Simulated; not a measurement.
# Br2, a composed functional: a self-consistent calculation at fixed positions

Program: an electronic-structure code (development build), plane waves with its own PAW datasets. The cell is a known structure type with other elements put in, at an estimated volume. It was generated, and needn't be a real material.

## Input

Lengths are in Å, energies in eV and positions fractional. Keys for the starting density, mixing and convergence are left out.

```yaml
crystal:
  lattice:
    - [2.152049, 3.727456, 0.0]
    - [-2.152049, 3.727456, 0.0]
    - [0.0, 0.0, 6.994158]
  atoms:
    - { symbol: Br, position: [0.33333, 0.33334, 0.25] }
    - { symbol: Br, position: [0.66666, 0.66667, 0.75] }
kpoints:
  mp_grid: { grid: [5, 5, 3], shift: [0.0, 0.0, 0.5] }
magnetization:
  spin_polarized: false
scf:
  occupations: { method: gaussian, width: 0.0518 }
  lower_state_search: "off"
hamiltonian:
  pseudopotentials: { kind: paw }
  xc: { exchange: r2scan, correlation: pbe }
basis:
  ecutwfc: 500
```

## Result

- Free energy: -5581.8342 eV per cell, -2790.9171 eV per atom (its zero depends on the PAW datasets)
- Energy extrapolated to zero smearing: -5581.8232 eV per cell
- Valence electrons: 14
- k-points at the start of the run: 10
- Spin: not polarised

Electrons near each atom are the smooth valence density's integral over a sphere (radii in Å: Br 1.40). The spheres may overlap, only waves up to 11 Å⁻¹ are summed, and the values aren't ionic charges.

| Atom | Electrons |
|---|---|
| Br 1 | 5.71 |
| Br 2 | 5.71 |

Long-wave Fourier components of the smooth valence density, as its integral over the cell times exp(-iG·r), in electrons:

| h k l | d, Å | Re | Im |
|---|---|---|---|
| 1 1 0 | 3.728 | -3.82 | 0.00 |
| 0 1 0 | 3.728 | -3.82 | 0.00 |
| 1 0 0 | 3.728 | -3.82 | 0.00 |
| 0 0 2 | 3.497 | -7.05 | 0.00 |
| 0 1 1 | 3.289 | -5.58 | 0.00 |
| 0 1 -1 | 3.289 | 5.58 | 0.00 |
| 1 1 1 | 3.289 | 5.58 | 0.00 |
| 1 1 -1 | 3.289 | -5.58 | 0.00 |
| 1 0 1 | 3.289 | -5.58 | 0.00 |
| 1 0 -1 | 3.289 | 5.58 | 0.00 |
| 1 1 2 | 2.550 | 1.92 | 0.00 |
| 1 1 -2 | 2.550 | 1.92 | 0.00 |
| 0 1 2 | 2.550 | 1.92 | 0.00 |
| 0 1 -2 | 2.550 | 1.92 | 0.00 |

This state isn't known to be the ground state.
